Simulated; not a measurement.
# Rb3Be2F8, a composed functional: a self-consistent calculation at fixed positions

Program: an electronic-structure code (development build), plane waves with its own PAW datasets. The cell is a crystal's, with a point defect. It was generated, and needn't be a real material.

## Input

Lengths are in Å, energies in eV and positions fractional. Keys for the starting density, mixing and convergence are left out.

```yaml
crystal:
  lattice:
    - [5.887094, 0.043869, -0.017974]
    - [-2.905556, 5.073297, -0.004039]
    - [-0.023395, -0.019578, 7.71883]
  atoms:
    - { symbol: Rb, position: [0.005656, 0.984842, 0.49369] }
    - { symbol: Rb, position: [0.322538, 0.670333, 0.123324] }
    - { symbol: Rb, position: [0.690368, 0.383466, 0.851248] }
    - { symbol: Be, position: [0.314494, 0.664888, 0.730484] }
    - { symbol: Be, position: [0.677628, 0.364384, 0.250809] }
    - { symbol: F, position: [0.321364, 0.669451, 0.530619] }
    - { symbol: F, position: [0.690364, 0.337308, 0.428323] }
    - { symbol: F, position: [0.189185, 0.824402, 0.811398] }
    - { symbol: F, position: [0.193538, 0.354877, 0.848811] }
    - { symbol: F, position: [0.593528, 0.767837, 0.813502] }
    - { symbol: F, position: [0.814455, 0.205816, 0.180298] }
    - { symbol: F, position: [0.377947, 0.18186, 0.178767] }
    - { symbol: F, position: [0.836815, 0.636193, 0.171645] }
kpoints:
  mp_grid: { grid: [4, 4, 3], shift: [0.0, 0.5, 0.0] }
magnetization:
  spin_polarized: false
scf:
  occupations: { method: gaussian, width: 0.1813 }
  lower_state_search: "off"
hamiltonian:
  pseudopotentials: { kind: paw }
  xc: { exchange: r2scan, correlation: pbe }
total_charge: 2
basis:
  ecutwfc: 500
```

## Result

- Free energy: -16508.9782 eV per cell, -1269.9214 eV per atom (its zero depends on the PAW datasets)
- Energy extrapolated to zero smearing: -16508.7478 eV per cell
- Valence electrons: 85
- k-points at the start of the run: 24
- Spin: not polarised

Electrons near each atom are the smooth valence density's integral over a sphere (radii in Å: Rb 1.40, Be 1.31, F 0.96). The spheres may overlap, only waves up to 11 Å⁻¹ are summed, and the values aren't ionic charges.

| Atom | Electrons |
|---|---|
| Rb 1 | 7.42 |
| Rb 2 | 7.46 |
| Rb 3 | 7.46 |
| Be 4 | 4.63 |
| Be 5 | 6.36 |
| F 6 | 6.64 |
| F 7 | 6.69 |
| F 8 | 6.65 |
| F 9 | 6.53 |
| F 10 | 6.63 |
| F 11 | 6.57 |
| F 12 | 6.58 |
| F 13 | 6.66 |

Long-wave Fourier components of the smooth valence density, as its integral over the cell times exp(-iG·r), in electrons:

| h k l | d, Å | Re | Im |
|---|---|---|---|
| 0 0 1 | 7.719 | 7.66 | -1.38 |
| 1 0 0 | 5.130 | -4.23 | -1.36 |
| 0 1 0 | 5.095 | -9.28 | 2.20 |
| 1 -1 0 | 5.065 | -7.01 | -3.51 |
| 1 0 -1 | 4.288 | -13.4 | 0.47 |
| 0 1 -1 | 4.262 | 5.72 | -0.08 |
| 1 0 1 | 4.257 | 6.51 | -2.64 |
| 0 1 1 | 4.242 | -16.6 | -1.83 |
| 1 -1 -1 | 4.240 | 7.69 | -3.51 |
| 1 -1 1 | 4.229 | -9.99 | 3.68 |
| 0 0 2 | 3.859 | -9.57 | 2.38 |
| 1 0 -2 | 3.096 | 5.01 | -2.25 |
| 0 1 -2 | 3.084 | -4.44 | 3.91 |
| 1 -1 -2 | 3.074 | -1.23 | 1.86 |

This state isn't known to be the ground state.
